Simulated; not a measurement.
# Cd6Zr2, a composed functional: a self-consistent calculation at fixed positions

Program: an electronic-structure code (development build), plane waves with its own PAW datasets. The cell is strained, with displaced atoms. It was generated, and needn't be a real material.

## Input

Lengths are in Å, energies in eV and positions fractional. Keys for the starting density, mixing and convergence are left out.

```yaml
crystal:
  lattice:
    - [4.221572, -0.048358, 0.065332]
    - [0.015375, 4.360207, 4.387584]
    - [0.11209, -4.166568, 4.189084]
  atoms:
    - { symbol: Cd, position: [0.013782, 0.522929, 0.002068] }
    - { symbol: Cd, position: [0.038338, 0.000252, 0.496662] }
    - { symbol: Cd, position: [0.53258, 0.267199, 0.227882] }
    - { symbol: Cd, position: [0.514881, 0.784473, 0.749913] }
    - { symbol: Cd, position: [0.455414, 0.789484, 0.230113] }
    - { symbol: Cd, position: [0.50221, 0.237538, 0.764267] }
    - { symbol: Zr, position: [0.015504, 0.986739, 0.006423] }
    - { symbol: Zr, position: [0.009024, 0.511501, 0.489531] }
kpoints:
  mp_grid: { grid: [3, 2, 2], shift: [0, 0, 0] }
magnetization:
  spin_polarized: false
scf:
  occupations: { method: cold, width: 0.0877 }
hamiltonian:
  pseudopotentials: { kind: paw }
  xc:
    exchange: hjs_pbesol
    correlation: pbesol
    exx: { coeff: 0.347, omega: 0.23 }
basis:
  ecutwfc: 420
```

## Result

The hybrid ran on the mesh above. Its free energy and density were then corrected to a 4×3×3 mesh, by adding the change that a PBEsol run showed between the two meshes.

- Free energy: -57599.7874 eV per cell, -7199.9734 eV per atom (its zero depends on the PAW datasets)
- Valence electrons: 144
- k-points at the start of the run: 8
- Spin: not polarised

Electrons near each atom are the smooth valence density's integral over a sphere (radii in Å: Cd 1.40, Zr 1.40). The spheres may overlap, only waves up to 11 Å⁻¹ are summed, and the values aren't ionic charges.

| Atom | Electrons |
|---|---|
| Cd 1 | 18.98 |
| Cd 2 | 19.00 |
| Cd 3 | 18.96 |
| Cd 4 | 19.02 |
| Cd 5 | 19.11 |
| Cd 6 | 18.95 |
| Zr 7 | 10.12 |
| Zr 8 | 9.88 |

Long-wave Fourier components of the smooth valence density, as its integral over the cell times exp(-iG·r), in electrons:

| h k l | d, Å | Re | Im |
|---|---|---|---|
| 0 1 0 | 6.186 | 7.96 | 3.30 |
| 0 0 1 | 5.905 | 6.33 | -1.41 |
| 0 1 1 | 4.283 | -15.6 | 3.33 |
| 0 1 -1 | 4.259 | -15.6 | -1.88 |
| 1 0 0 | 4.219 | -15.6 | -5.96 |
| 1 0 1 | 3.496 | -7.47 | -0.38 |
| 1 1 0 | 3.494 | -0.33 | 0.59 |
| 1 -1 0 | 3.477 | -12.5 | -7.72 |
| 1 0 -1 | 3.373 | -1.81 | 4.04 |
| 0 2 0 | 3.093 | -12.8 | 9.33 |
| 1 1 1 | 3.054 | -15.4 | -2.74 |
| 1 -1 1 | 3.034 | -18.2 | 5.08 |
| 1 1 -1 | 2.962 | -12.9 | 16.1 |
| 1 -1 -1 | 2.960 | -14.3 | -5.32 |

This state isn't known to be the ground state.
